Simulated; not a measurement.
# CaSi2Ge2, r2SCAN with spin-orbit coupling: a self-consistent calculation at fixed positions

Program: an electronic-structure code (development build), plane waves with its own PAW datasets. The cell is a known structure type with other elements put in, then strained and with its atoms displaced. It was generated, and needn't be a real material.

## Input

Lengths are in Å, energies in eV and positions fractional. Keys for the starting density, mixing and convergence are left out.

```yaml
crystal:
  lattice:
    - [-0.027209, 4.543842, 0.031187]
    - [4.358072, -0.027209, 0.056439]
    - [2.100266, 2.222307, -5.182406]
  atoms:
    - { symbol: Ca, position: [0.952212, 0.981014, 0.021669] }
    - { symbol: Si, position: [0.781121, 0.260481, 0.45958] }
    - { symbol: Si, position: [0.226019, 0.735489, 0.505903] }
    - { symbol: Ge, position: [0.372833, 0.358051, 0.254125] }
    - { symbol: Ge, position: [0.57048, 0.586282, 0.782275] }
kpoints:
  mp_grid: { grid: [4, 5, 4], shift: [0.5, 0.5, 0.5] }
magnetization:
  noncollinear: true
  spin_orbit: true
scf:
  occupations: { method: fermi_dirac, width: 0.0115 }
hamiltonian:
  pseudopotentials: { kind: paw_fr }
  xc: r2scan
basis:
  ecutwfc: 500
```

## Result

- Free energy: -11698.4353 eV per cell, -2339.6871 eV per atom (its zero depends on the PAW datasets)
- Energy extrapolated to zero smearing: -11698.4346 eV per cell
- Valence electrons: 46
- k-points at the start of the run: 40
- Spin: spinor wavefunctions, with every site's spin moment under 0.01 μB

Electrons near each atom are the smooth valence density's integral over a sphere (radii in Å: Ca 1.40, Si 1.40, Ge 1.40). The spheres may overlap, only waves up to 11 Å⁻¹ are summed, and the values aren't ionic charges.

| Atom | Electrons |
|---|---|
| Ca 1 | 8.35 |
| Si 2 | 3.19 |
| Si 3 | 3.18 |
| Ge 4 | 13.18 |
| Ge 5 | 12.96 |

Long-wave Fourier components of the smooth valence density, as its integral over the cell times exp(-iG·r), in electrons:

| h k l | d, Å | Re | Im |
|---|---|---|---|
| 0 0 1 | 5.225 | 4.66 | -1.88 |
| 1 0 0 | 4.188 | -10.7 | -1.17 |
| 1 0 1 | 4.145 | -7.94 | 0.18 |
| 0 1 0 | 4.058 | -10.1 | -2.11 |
| 0 1 1 | 3.985 | -9.49 | -1.13 |
| 1 -1 0 | 3.164 | 23.1 | 1.20 |
| 1 1 1 | 3.125 | 22.2 | 6.01 |
| 1 0 -1 | 2.783 | 13.2 | 4.99 |
| 0 1 -1 | 2.755 | 15.7 | 4.35 |
| 1 0 2 | 2.746 | 17.7 | -0.54 |
| 1 -1 1 | 2.717 | 6.40 | 0.33 |
| 1 1 0 | 2.716 | 9.97 | 3.53 |
| 1 -1 -1 | 2.696 | 9.44 | 1.78 |
| 0 1 2 | 2.687 | 16.6 | -1.31 |

This state isn't known to be the ground state.
